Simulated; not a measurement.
# ErO4Bi2Cl, PBE: a self-consistent calculation at fixed positions

Program: an electronic-structure code (development build), plane waves with its own PAW datasets. The cell is strained, with displaced atoms. It was generated, and needn't be a real material.

## Input

Lengths are in Å, energies in eV and positions fractional. Keys for the starting density, mixing and convergence are left out.

```yaml
crystal:
  lattice:
    - [3.84652, -0.072605, 0.038229]
    - [-0.072605, 3.846964, 0.023045]
    - [0.088346, 0.053256, 8.915726]
  atoms:
    - { symbol: Er, position: [0.977597, 0.059462, 0.989737] }
    - { symbol: O, position: [0.503233, 0.018874, 0.856683] }
    - { symbol: O, position: [0.968948, 0.502414, 0.835685] }
    - { symbol: O, position: [0.534192, 0.981235, 0.146449] }
    - { symbol: O, position: [0.960913, 0.525047, 0.151693] }
    - { symbol: Bi, position: [0.487322, 0.48147, 0.717353] }
    - { symbol: Bi, position: [0.444794, 0.498887, 0.284247] }
    - { symbol: Cl, position: [0.0046, 0.991356, 0.527272] }
kpoints:
  mp_grid: { grid: [5, 5, 2], shift: [0.5, 0.0, 0.5] }
magnetization:
  spin_polarized: false
scf:
  occupations: { method: fermi_dirac }
  lower_state_search: "off"
hamiltonian:
  pseudopotentials: { kind: paw }
  xc: pbe
basis:
  ecutwfc: 420
```

## Result

- Free energy: -40232.2940 eV per cell, -5029.0368 eV per atom (its zero depends on the PAW datasets)
- Energy extrapolated to zero smearing: -40231.9972 eV per cell
- Valence electrons: 83
- k-points at the start of the run: 25
- Spin: not polarised

Electrons near each atom are the smooth valence density's integral over a sphere (radii in Å: Er 1.40, O 0.95, Bi 1.40, Cl 1.28). The spheres may overlap, only waves up to 11 Å⁻¹ are summed, and the values aren't ionic charges.

| Atom | Electrons |
|---|---|
| Er 1 | 20.15 |
| O 2 | 5.71 |
| O 3 | 5.73 |
| O 4 | 5.65 |
| O 5 | 5.65 |
| Bi 6 | 12.77 |
| Bi 7 | 12.69 |
| Cl 8 | 6.20 |

Long-wave Fourier components of the smooth valence density, as its integral over the cell times exp(-iG·r), in electrons:

| h k l | d, Å | Re | Im |
|---|---|---|---|
| 0 0 1 | 8.914 | 22.1 | 2.66 |
| 0 0 2 | 4.457 | -4.08 | 0.40 |
| 0 1 0 | 3.845 | 0.83 | -6.12 |
| 1 0 0 | 3.844 | 2.23 | 1.55 |
| 1 0 1 | 3.556 | 13.1 | 6.55 |
| 0 1 1 | 3.546 | 18.0 | -3.95 |
| 0 1 -1 | 3.514 | 12.4 | -6.70 |
| 1 0 -1 | 3.504 | 16.0 | 3.59 |
| 0 0 3 | 2.971 | 3.26 | 3.56 |
| 1 0 2 | 2.940 | 31.1 | 4.09 |
| 0 1 2 | 2.929 | 33.7 | -3.72 |
| 0 1 -2 | 2.893 | 29.2 | -5.08 |
| 1 0 -2 | 2.882 | 27.3 | 3.32 |
| 1 -1 0 | 2.771 | 12.6 | 7.06 |

This state isn't known to be the ground state.
